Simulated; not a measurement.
# F6AuCs2, LDA with spin-orbit coupling: a self-consistent calculation at fixed positions

Program: an electronic-structure code (development build), plane waves with its own PAW datasets. The cell is a known structure type with other elements put in, then strained and with its atoms displaced. It was generated, and needn't be a real material.

## Input

Lengths are in Å, energies in eV and positions fractional. Keys for the starting density, mixing and convergence are left out.

```yaml
crystal:
  lattice:
    - [-0.081179, 4.715731, 4.549214]
    - [4.416007, 0.013835, 4.4542]
    - [4.476617, 4.681327, -0.046775]
  atoms:
    - { symbol: F, position: [0.765907, 0.216675, 0.209621] }
    - { symbol: F, position: [0.227586, 0.790356, 0.213988] }
    - { symbol: F, position: [0.213159, 0.798749, 0.753602] }
    - { symbol: F, position: [0.766119, 0.253029, 0.800427] }
    - { symbol: F, position: [0.19025, 0.248217, 0.778344] }
    - { symbol: F, position: [0.776399, 0.789654, 0.222537] }
    - { symbol: Au, position: [0.98737, 0.028485, 0.980374] }
    - { symbol: Cs, position: [0.238805, 0.272561, 0.230235] }
    - { symbol: Cs, position: [0.775641, 0.761227, 0.739605] }
kpoints:
  mp_grid: { grid: [4, 4, 4], shift: [0.0, 0.5, 0.5] }
magnetization:
  noncollinear: true
  spin_orbit: true
scf:
  occupations: { method: gaussian, width: 0.0237 }
hamiltonian:
  pseudopotentials: { kind: paw_fr }
  xc: lda
basis:
  ecutwfc: 420
```

## Result

- Free energy: -28680.8950 eV per cell, -3186.7661 eV per atom (its zero depends on the PAW datasets)
- Energy extrapolated to zero smearing: -28680.8930 eV per cell
- Valence electrons: 79
- k-points at the start of the run: 32
- Spin: spinor wavefunctions, with every site's spin moment under 0.01 μB

Electrons near each atom are the smooth valence density's integral over a sphere (radii in Å: F 0.96, Au 1.40, Cs 1.40). The spheres may overlap, only waves up to 11 Å⁻¹ are summed, and the values aren't ionic charges.

| Atom | Electrons |
|---|---|
| F 1 | 6.68 |
| F 2 | 6.58 |
| F 3 | 6.61 |
| F 4 | 6.70 |
| F 5 | 6.67 |
| F 6 | 6.61 |
| Au 7 | 18.41 |
| Cs 8 | 6.66 |
| Cs 9 | 6.66 |

Long-wave Fourier components of the smooth valence density, as its integral over the cell times exp(-iG·r), in electrons:

| h k l | d, Å | Re | Im |
|---|---|---|---|
| 1 0 0 | 5.354 | 24.3 | 1.65 |
| 0 0 1 | 5.302 | 23.4 | 1.93 |
| 1 1 1 | 5.224 | 23.6 | 0.21 |
| 0 1 0 | 5.204 | 21.4 | -3.14 |
| 1 0 1 | 4.691 | 17.1 | 6.35 |
| 1 1 0 | 4.523 | 17.8 | -0.96 |
| 0 1 1 | 4.485 | 17.3 | -5.26 |
| 2 1 1 | 3.273 | 9.68 | 3.39 |
| 1 -1 0 | 3.249 | 8.37 | 3.09 |
| 0 1 -1 | 3.240 | 8.20 | -4.59 |
| 1 0 -1 | 3.236 | 9.23 | -1.33 |
| 1 1 2 | 3.235 | 10.4 | 1.20 |
| 1 2 1 | 3.136 | 8.52 | -5.52 |
| 2 0 1 | 2.828 | 9.47 | 4.29 |

A later search on this cell and these settings reached a lower state, so the state above isn't the ground state.
